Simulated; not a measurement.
# Ho2P2PbMnRh2, PBE +U: a self-consistent calculation at fixed positions

Program: an electronic-structure code (development build), plane waves with its own PAW datasets. The cell is a stack of two films. It was generated, and needn't be a real material.

## Input

Lengths are in Å, energies in eV and positions fractional. Keys for the starting density, mixing and convergence are left out.

```yaml
crystal:
  lattice:
    - [4.22112, 0.004012, 0.014244]
    - [2.114035, 3.629476, 0.013499]
    - [0.035301, 0.018249, 10.447833]
  atoms:
    - { symbol: Ho, position: [0.168521, 0.257254, 0.070943], spin: 4.0 }
    - { symbol: Ho, position: [0.526524, 0.573642, 0.349304], spin: -4.0 }
    - { symbol: P, position: [0.845081, 0.941915, 0.209196] }
    - { symbol: P, position: [0.18164, 0.259878, 0.484922] }
    - { symbol: Pb, position: [0.701731, 0.419626, 0.799759] }
    - { symbol: Mn, position: [0.026549, 0.751693, 0.596279], spin: 4.5 }
    - { symbol: Rh, position: [0.364657, 0.085676, 0.701851], spin: -1.0 }
    - { symbol: Rh, position: [0.030177, 0.768929, 0.895726], spin: 1.0 }
kpoints:
  mp_grid: { grid: [5, 5, 2], shift: [0.0, 0.5, 0.0] }
magnetization:
  spin_polarized: true
scf:
  occupations: { method: fermi_dirac }
hamiltonian:
  pseudopotentials: { kind: paw }
  xc: pbe
  hubbard:
    projectors: all-electron-ortho-atomic
    sites:
      - { species: Ho, l: f, u: 3.64, j: 0.62 }
      - { species: Mn, l: d, u: 7.0, j: 0.94 }
basis:
  ecutwfc: 420
```

## Result

- Free energy: -52763.6973 eV per cell, -6595.4622 eV per atom (its zero depends on the PAW datasets)
- Energy extrapolated to zero smearing: -52763.6310 eV per cell
- Valence electrons: 115
- k-points at the start of the run: 26
- Spin: collinear
- Total spin moment of the cell: about 4.7 μB

Electrons near each atom are the smooth valence density's integral over a sphere (radii in Å: Ho 1.40, P 1.39, Pb 1.40, Mn 1.40, Rh 1.40). The spheres may overlap, only waves up to 11 Å⁻¹ are summed, and the values aren't ionic charges. The spin moments are the program's own, from other spheres that don't overlap.

| Atom | Electrons | Spin moment, μB |
|---|---|---|
| Ho 1 | 18.85 | 3.90 |
| Ho 2 | 18.84 | -3.90 |
| P 3 | 4.62 | -0.01 |
| P 4 | 4.91 | -0.03 |
| Pb 5 | 12.41 | -0.01 |
| Mn 6 | 14.27 | 4.02 |
| Rh 7 | 16.55 | 0.04 |
| Rh 8 | 16.40 | 0.03 |

Long-wave Fourier components of the smooth valence density, as its integral over the cell times exp(-iG·r), in electrons:

| h k l | d, Å | Re | Im |
|---|---|---|---|
| 0 0 1 | 10.448 | 3.19 | 16.5 |
| 0 0 2 | 5.224 | -6.73 | 2.05 |
| 1 1 0 | 3.651 | -2.65 | -0.99 |
| 1 0 0 | 3.646 | 7.66 | -15.9 |
| 0 1 0 | 3.627 | -7.54 | 3.03 |
| 0 0 3 | 3.482 | 14.1 | -8.19 |
| 1 1 1 | 3.455 | -21.5 | -6.08 |
| 1 0 1 | 3.446 | 17.6 | 5.26 |
| 1 1 -1 | 3.439 | 1.92 | 5.81 |
| 1 0 -1 | 3.438 | 14.7 | -16.0 |
| 0 1 1 | 3.430 | -0.72 | -1.24 |
| 0 1 -1 | 3.423 | 7.67 | -25.8 |
| 1 1 2 | 3.003 | -3.00 | 39.2 |
| 1 0 2 | 2.995 | 3.63 | -25.8 |

This state isn't known to be the ground state. An open f shell has many self-consistent states, and a run often ends in a higher one.
